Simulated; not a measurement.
# Tl3AsS3, PBE with spin-orbit coupling: a self-consistent calculation at fixed positions

Program: an electronic-structure code (development build), plane waves with its own PAW datasets. The cell is strained, with displaced atoms. It was generated, and needn't be a real material.

## Input

Lengths are in Å, energies in eV and positions fractional. Keys for the starting density, mixing and convergence are left out.

```yaml
crystal:
  lattice:
    - [6.22183, -0.029298, -0.081864]
    - [-1.729574, 5.92631, 0.230359]
    - [-1.76374, -2.026829, 5.483823]
  atoms:
    - { symbol: Tl, position: [0.009328, 0.009412, 0.626232] }
    - { symbol: Tl, position: [0.610661, 0.981854, 0.9917] }
    - { symbol: Tl, position: [0.972247, 0.599119, 0.968726] }
    - { symbol: As, position: [0.447673, 0.438113, 0.439368] }
    - { symbol: S, position: [0.430825, 0.440242, 0.057496] }
    - { symbol: S, position: [0.058146, 0.426865, 0.440253] }
    - { symbol: S, position: [0.427301, 0.060977, 0.427883] }
kpoints:
  mp_grid: { grid: [3, 3, 3], shift: [0.0, 0.0, 0.0] }
magnetization:
  noncollinear: true
  spin_orbit: true
scf:
  occupations: { method: methfessel_paxton, width: 0.0137 }
hamiltonian:
  pseudopotentials: { kind: paw_fr }
  xc: pbe
basis:
  ecutwfc: 420
```

## Result

- Free energy: -42003.9690 eV per cell, -6000.5670 eV per atom (its zero depends on the PAW datasets)
- Energy extrapolated to zero smearing: -42003.9690 eV per cell
- Valence electrons: 72
- k-points at the start of the run: 14
- Spin: spinor wavefunctions, with every site's spin moment under 0.01 μB

Electrons near each atom are the smooth valence density's integral over a sphere (radii in Å: Tl 1.40, As 1.40, S 1.32). The spheres may overlap, only waves up to 11 Å⁻¹ are summed, and the values aren't ionic charges.

| Atom | Electrons |
|---|---|
| Tl 1 | 11.15 |
| Tl 2 | 11.13 |
| Tl 3 | 11.13 |
| As 4 | 13.99 |
| S 5 | 5.21 |
| S 6 | 5.17 |
| S 7 | 5.22 |

Long-wave Fourier components of the smooth valence density, as its integral over the cell times exp(-iG·r), in electrons:

| h k l | d, Å | Re | Im |
|---|---|---|---|
| 0 1 0 | 5.618 | -3.99 | -3.90 |
| 0 0 1 | 5.528 | -2.99 | -0.29 |
| 1 0 0 | 5.516 | -3.72 | -2.09 |
| 1 0 -1 | 4.961 | 5.81 | -0.96 |
| 1 -1 0 | 4.960 | 7.10 | -0.45 |
| 0 1 -1 | 4.765 | 6.42 | 1.95 |
| 1 -1 -1 | 3.813 | -20.8 | -0.17 |
| 1 1 -1 | 3.631 | -22.1 | 1.98 |
| 1 -1 1 | 3.581 | -19.2 | 1.95 |
| 0 1 1 | 3.434 | -1.24 | 20.0 |
| 1 1 0 | 3.362 | -1.86 | 15.4 |
| 1 0 1 | 3.323 | -0.35 | 22.1 |
| 1 -2 0 | 2.991 | -7.87 | 12.7 |
| 1 0 -2 | 2.964 | -9.04 | 10.7 |

This state isn't known to be the ground state.
